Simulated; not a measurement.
# CdOs2Br2, revPBE: a self-consistent calculation at fixed positions

Program: an electronic-structure code (development build), plane waves with its own PAW datasets. The cell is a known structure type with other elements put in, at an estimated volume. It was generated, and needn't be a real material.

## Input

Lengths are in Å, energies in eV and positions fractional. Keys for the starting density, mixing and convergence are left out.

```yaml
crystal:
  lattice:
    - [-4.289019, 0.0, 0.0]
    - [0.0, -4.439602, 4.439602]
    - [0.0, 4.439602, 4.439602]
  atoms:
    - { symbol: Cd, position: [0.0, 0.0, 0.0] }
    - { symbol: Os, position: [0.0, 0.75, 0.25], spin: 2, spin_axis: [-0.44721, 0.63246, 0.63246] }
    - { symbol: Os, position: [0.0, 0.25, 0.75], spin: 2, spin_axis: [-0.44721, -0.63246, -0.63246] }
    - { symbol: Br, position: [0.5, 0.233, 0.233] }
    - { symbol: Br, position: [0.5, 0.767, 0.767] }
kpoints:
  mp_grid: { grid: [4, 3, 3], shift: [0.5, 0.0, 0.0] }
magnetization:
  noncollinear: true
  spin_orbit: false
scf:
  occupations: { method: fermi_dirac, width: 0.0535 }
hamiltonian:
  pseudopotentials: { kind: paw }
  xc: revpbe
basis:
  ecutwfc: 420
```

## Result

- Free energy: -36609.2836 eV per cell, -7321.8567 eV per atom (its zero depends on the PAW datasets)
- Energy extrapolated to zero smearing: -36609.2534 eV per cell
- Valence electrons: 66
- k-points at the start of the run: 8
- Spin: spinor wavefunctions
- Total spin moment of the cell: about (-8.0, 0.0, 0.0) μB

Electrons near each atom are the smooth valence density's integral over a sphere (radii in Å: Cd 1.40, Os 1.40, Br 1.40). The spheres may overlap, only waves up to 11 Å⁻¹ are summed, and the values aren't ionic charges. The spin moments are the program's own, under a smooth weight round each atom that overlaps its neighbours', so an atom can show some of a neighbour's spin and they needn't add up to the total.

| Atom | Electrons | Spin moment (x, y, z), μB |
|---|---|---|
| Cd 1 | 19.54 | -0.21, 0.00, 0.00 |
| Os 2 | 14.41 | -2.48, 0.00, 0.00 |
| Os 3 | 14.41 | -2.48, 0.00, 0.00 |
| Br 4 | 5.96 | -0.19, 0.00, 0.00 |
| Br 5 | 5.96 | -0.19, 0.00, 0.00 |

Long-wave Fourier components of the smooth valence density, as its integral over the cell times exp(-iG·r), in electrons:

| h k l | d, Å | Re | Im |
|---|---|---|---|
| 0 0 1 | 6.279 | 19.3 | 0.00 |
| 0 1 0 | 6.279 | 19.3 | 0.00 |
| 0 1 1 | 4.440 | 31.2 | 0.00 |
| 0 1 -1 | 4.440 | 1.92 | 0.00 |
| 1 0 0 | 4.289 | 30.5 | 0.00 |
| 1 0 1 | 3.542 | 14.2 | 0.00 |
| 1 0 -1 | 3.542 | 14.2 | 0.00 |
| 1 1 0 | 3.542 | 14.2 | 0.00 |
| 1 -1 0 | 3.542 | 14.2 | 0.00 |
| 0 0 2 | 3.139 | -11.0 | 0.00 |
| 0 2 0 | 3.139 | -11.0 | 0.00 |
| 1 1 1 | 3.085 | 38.3 | 0.00 |
| 1 1 -1 | 3.085 | -10.7 | 0.00 |
| 1 -1 1 | 3.085 | -10.7 | 0.00 |

This state isn't known to be the ground state.
